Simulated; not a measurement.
# ScCd, r2SCAN: a self-consistent calculation at fixed positions

Program: an electronic-structure code (development build), plane waves with its own PAW datasets. The cell is a known structure type with other elements put in, at an estimated volume. It was generated, and needn't be a real material.

## Input

Lengths are in Å, energies in eV and positions fractional. Keys for the starting density, mixing and convergence are left out.

```yaml
crystal:
  lattice:
    - [3.678907, 0.0, 0.0]
    - [0.0, 3.678907, 0.0]
    - [0.0, 0.0, 3.678907]
  atoms:
    - { symbol: Sc, position: [0.0, 0.0, 0.0] }
    - { symbol: Cd, position: [0.5, 0.5, 0.5] }
kpoints:
  mp_grid: { grid: [5, 5, 5], shift: [0.0, 0.0, 0.0] }
magnetization:
  spin_polarized: false
scf:
  occupations: { method: fermi_dirac, width: 0.0363 }
  lower_state_search: "off"
hamiltonian:
  pseudopotentials: { kind: paw }
  xc: r2scan
basis:
  ecutwfc: 500
```

## Result

- Free energy: -10409.2824 eV per cell, -5204.6412 eV per atom (its zero depends on the PAW datasets)
- Energy extrapolated to zero smearing: -10409.2792 eV per cell
- Valence electrons: 31
- k-points at the start of the run: 10
- Spin: not polarised

Electrons near each atom are the smooth valence density's integral over a sphere (radii in Å: Sc 1.40, Cd 1.40). The spheres may overlap, only waves up to 11 Å⁻¹ are summed, and the values aren't ionic charges.

| Atom | Electrons |
|---|---|
| Sc 1 | 9.25 |
| Cd 2 | 18.77 |

Long-wave Fourier components of the smooth valence density, as its integral over the cell times exp(-iG·r), in electrons:

| h k l | d, Å | Re | Im |
|---|---|---|---|
| 0 0 1 | 3.679 | -7.94 | 0.00 |
| 0 1 0 | 3.679 | -7.94 | 0.00 |
| 1 0 0 | 3.679 | -7.94 | 0.00 |
| 0 1 1 | 2.601 | 17.5 | 0.00 |
| 0 1 -1 | 2.601 | 17.5 | 0.00 |
| 1 0 1 | 2.601 | 17.5 | 0.00 |
| 1 0 -1 | 2.601 | 17.5 | 0.00 |
| 1 1 0 | 2.601 | 17.5 | 0.00 |
| 1 -1 0 | 2.601 | 17.5 | 0.00 |
| 1 1 1 | 2.124 | -5.41 | 0.00 |
| 1 1 -1 | 2.124 | -5.41 | 0.00 |
| 1 -1 1 | 2.124 | -5.41 | 0.00 |
| 1 -1 -1 | 2.124 | -5.41 | 0.00 |
| 0 0 2 | 1.839 | 11.9 | 0.00 |

This state isn't known to be the ground state.
